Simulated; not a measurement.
# Fe2H2O6, PBE: a self-consistent calculation at fixed positions

Program: an electronic-structure code (development build), plane waves with its own PAW datasets. The cell is a known structure type with other elements put in, then strained and with its atoms displaced. It was generated, and needn't be a real material.

## Input

Lengths are in Å, energies in eV and positions fractional. Keys for the starting density, mixing and convergence are left out.

```yaml
crystal:
  lattice:
    - [4.739559, -0.056828, 0.004797]
    - [-2.418995, 4.090119, 0.025378]
    - [0.037975, -2.673262, 5.106505]
  atoms:
    - { symbol: Fe, position: [0.994883, 0.99242, 0.988177] }
    - { symbol: Fe, position: [0.485311, 0.006618, 0.521433] }
    - { symbol: H, position: [0.238312, 0.51605, 0.75397] }
    - { symbol: H, position: [0.739054, 0.524056, 0.262147] }
    - { symbol: O, position: [0.483569, 0.477781, 0.724888] }
    - { symbol: O, position: [0.249096, 0.739422, 0.746509] }
    - { symbol: O, position: [0.971535, 0.228437, 0.74926] }
    - { symbol: O, position: [0.473439, 0.481684, 0.253638] }
    - { symbol: O, position: [0.775657, 0.244418, 0.252663] }
    - { symbol: O, position: [0.028715, 0.794152, 0.228216] }
kpoints:
  mp_grid: { grid: [5, 5, 4], shift: [0.0, 0.5, 0.5] }
magnetization:
  spin_polarized: false
scf:
  occupations: { method: fermi_dirac }
  lower_state_search: "off"
hamiltonian:
  pseudopotentials: { kind: paw }
  xc: pbe
basis:
  ecutwfc: 420
```

## Result

- Free energy: -12381.0892 eV per cell, -1238.1089 eV per atom (its zero depends on the PAW datasets)
- Energy extrapolated to zero smearing: -12380.8677 eV per cell
- Valence electrons: 70
- k-points at the start of the run: 50
- Spin: not polarised

Electrons near each atom are the smooth valence density's integral over a sphere (radii in Å: Fe 1.40, H 0.66, O 0.95). The spheres may overlap, only waves up to 11 Å⁻¹ are summed, and the values aren't ionic charges.

| Atom | Electrons |
|---|---|
| Fe 1 | 15.27 |
| Fe 2 | 15.15 |
| H 3 | 1.09 |
| H 4 | 0.79 |
| O 5 | 5.46 |
| O 6 | 5.60 |
| O 7 | 5.46 |
| O 8 | 5.49 |
| O 9 | 5.38 |
| O 10 | 5.42 |

Long-wave Fourier components of the smooth valence density, as its integral over the cell times exp(-iG·r), in electrons:

| h k l | d, Å | Re | Im |
|---|---|---|---|
| 0 0 1 | 5.125 | -0.41 | 2.83 |
| 1 -1 0 | 3.999 | 0.50 | -0.50 |
| 1 0 0 | 3.925 | 0.79 | -2.18 |
| 0 1 -1 | 3.913 | 1.30 | 0.37 |
| 1 -1 1 | 3.635 | 14.2 | -1.03 |
| 0 1 0 | 3.611 | 15.6 | -1.17 |
| 1 0 -1 | 3.571 | 16.9 | 2.77 |
| 1 -1 -1 | 2.823 | 28.9 | 2.33 |
| 1 0 1 | 2.800 | 30.2 | 0.12 |
| 0 1 -2 | 2.773 | 27.2 | 1.81 |
| 0 0 2 | 2.562 | -3.65 | -3.32 |
| 0 1 1 | 2.467 | 0.82 | 2.73 |
| 1 -1 2 | 2.462 | -1.08 | 0.46 |
| 1 0 -2 | 2.439 | 0.55 | -3.58 |

This state isn't known to be the ground state.
